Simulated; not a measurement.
# Mn2F6, revPBE +U: a self-consistent calculation at fixed positions

Program: an electronic-structure code (development build), plane waves with its own PAW datasets. The cell is a known structure type with other elements put in, at an estimated volume. It was generated, and needn't be a real material.

## Input

Lengths are in Å, energies in eV and positions fractional. Keys for the starting density, mixing and convergence are left out.

```yaml
crystal:
  lattice:
    - [4.949133, 0.0, 0.0]
    - [-2.474567, 1.428694, 4.444132]
    - [2.474567, -4.286081, 0.0]
  atoms:
    - { symbol: Mn, position: [0.0, 0.0, 0.0] }
    - { symbol: Mn, position: [0.5, 0.5, 0.5] }
    - { symbol: F, position: [0.8771, 0.75, 0.25] }
    - { symbol: F, position: [0.25, 0.75, 0.6229] }
    - { symbol: F, position: [0.6229, 0.75, 0.8771] }
    - { symbol: F, position: [0.1229, 0.25, 0.75] }
    - { symbol: F, position: [0.75, 0.25, 0.3771] }
    - { symbol: F, position: [0.3771, 0.25, 0.1229] }
kpoints:
  mp_grid: { grid: [5, 4, 5], shift: [0.5, 0.0, 0.5] }
magnetization:
  spin_polarized: true
  magnetic_field: 4.18
scf:
  occupations: { method: fermi_dirac }
hamiltonian:
  pseudopotentials: { kind: paw }
  xc: revpbe
  hubbard:
    projectors: atomic
    sites: [{ species: Mn, l: d, u: 4.63, j: 0.61 }]
basis:
  ecutwfc: 420
```

## Result

- Free energy: -12662.0679 eV per cell, -1582.7585 eV per atom (its zero depends on the PAW datasets)
- Energy extrapolated to zero smearing: -12662.0438 eV per cell
- Valence electrons: 72
- k-points at the start of the run: 33
- Spin: collinear
- Total spin moment of the cell: about 8.0 μB

Electrons near each atom are the smooth valence density's integral over a sphere (radii in Å: Mn 1.40, F 0.96). The spheres may overlap, only waves up to 11 Å⁻¹ are summed, and the values aren't ionic charges. The spin moments are the program's own, from other spheres that don't overlap.

| Atom | Electrons | Spin moment, μB |
|---|---|---|
| Mn 1 | 15.15 | 3.48 |
| Mn 2 | 15.15 | 3.48 |
| F 3 | 6.76 | -0.02 |
| F 4 | 6.76 | -0.02 |
| F 5 | 6.76 | -0.02 |
| F 6 | 6.76 | -0.02 |
| F 7 | 6.76 | -0.02 |
| F 8 | 6.76 | -0.02 |

Long-wave Fourier components of the smooth valence density, as its integral over the cell times exp(-iG·r), in electrons:

| h k l | d, Å | Re | Im |
|---|---|---|---|
| 0 1 -1 | 3.605 | 26.8 | 0.00 |
| 1 0 1 | 3.605 | 26.9 | 0.00 |
| 1 -1 0 | 3.605 | 26.8 | 0.00 |
| 0 1 1 | 2.631 | 14.7 | 0.00 |
| 1 1 0 | 2.631 | 14.7 | 0.00 |
| 1 -2 1 | 2.631 | 14.7 | 0.00 |
| 1 0 -1 | 2.475 | 4.22 | 0.00 |
| 1 -1 2 | 2.475 | 4.22 | 0.00 |
| 2 -1 1 | 2.475 | 4.22 | 0.00 |
| 0 2 0 | 2.222 | -10.1 | 0.00 |
| 1 0 2 | 2.162 | -21.0 | 0.00 |
| 1 1 -1 | 2.162 | -21.0 | 0.00 |
| 1 -2 2 | 2.162 | 21.0 | 0.00 |
| 1 -1 -1 | 2.162 | 21.0 | 0.00 |

This state isn't known to be the ground state.
